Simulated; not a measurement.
# Be2Li2P2, r2SCAN: a self-consistent calculation at fixed positions

Program: an electronic-structure code (development build), plane waves with its own PAW datasets. The cell matches entry 9008325 of the Crystallography Open Database, at 1.044 times its volume per atom.

## Input

Lengths are in Å, energies in eV and positions fractional. Keys for the starting density, mixing and convergence are left out.

```yaml
crystal:
  lattice:
    - [3.669178, 0.0, 0.0]
    - [0.0, 3.669178, 0.0]
    - [0.0, 0.0, 6.119016]
  atoms:
    - { symbol: Be, position: [0.0, 0.0, 0.0] }
    - { symbol: Be, position: [0.5, 0.5, 0.0] }
    - { symbol: Li, position: [0.5, 0.0, 0.659] }
    - { symbol: Li, position: [0.0, 0.5, 0.341] }
    - { symbol: P, position: [0.5, 0.0, 0.219] }
    - { symbol: P, position: [0.0, 0.5, 0.781] }
kpoints:
  mp_grid: { grid: [5, 5, 3], shift: [0.5, 0.5, 0.5] }
magnetization:
  spin_polarized: false
scf:
  occupations: { method: gaussian, width: 0.1312 }
  lower_state_search: "off"
hamiltonian:
  pseudopotentials: { kind: paw }
  xc: r2scan
basis:
  ecutwfc: 500
```

## Result

- Free energy: -2119.2195 eV per cell, -353.2032 eV per atom (its zero depends on the PAW datasets)
- Energy extrapolated to zero smearing: -2119.2195 eV per cell
- Valence electrons: 20
- k-points at the start of the run: 12
- Spin: not polarised

Electrons near each atom are the smooth valence density's integral over a sphere (radii in Å: Be 1.31, Li 1.40, P 1.39). The spheres may overlap, only waves up to 11 Å⁻¹ are summed, and the values aren't ionic charges.

| Atom | Electrons |
|---|---|
| Be 1 | 2.08 |
| Be 2 | 2.08 |
| Li 3 | 2.68 |
| Li 4 | 2.68 |
| P 5 | 4.72 |
| P 6 | 4.72 |

Long-wave Fourier components of the smooth valence density, as its integral over the cell times exp(-iG·r), in electrons:

| h k l | d, Å | Re | Im |
|---|---|---|---|
| 0 0 1 | 6.119 | 1.75 | 0.00 |
| 0 1 1 | 3.147 | 0.00 | -0.87 |
| 0 1 -1 | 3.147 | 0.00 | 0.87 |
| 1 0 1 | 3.147 | 0.00 | 0.87 |
| 1 0 -1 | 3.147 | 0.00 | -0.87 |
| 0 0 2 | 3.059 | -3.96 | 0.00 |
| 1 1 0 | 2.595 | -5.19 | 0.00 |
| 1 -1 0 | 2.595 | -5.19 | 0.00 |
| 1 1 1 | 2.389 | 1.87 | 0.00 |
| 1 1 -1 | 2.389 | 1.87 | 0.00 |
| 1 -1 1 | 2.389 | 1.87 | 0.00 |
| 1 -1 -1 | 2.389 | 1.87 | 0.00 |
| 0 1 2 | 2.350 | 0.00 | -3.63 |
| 0 1 -2 | 2.350 | 0.00 | 3.63 |

This state isn't known to be the ground state.
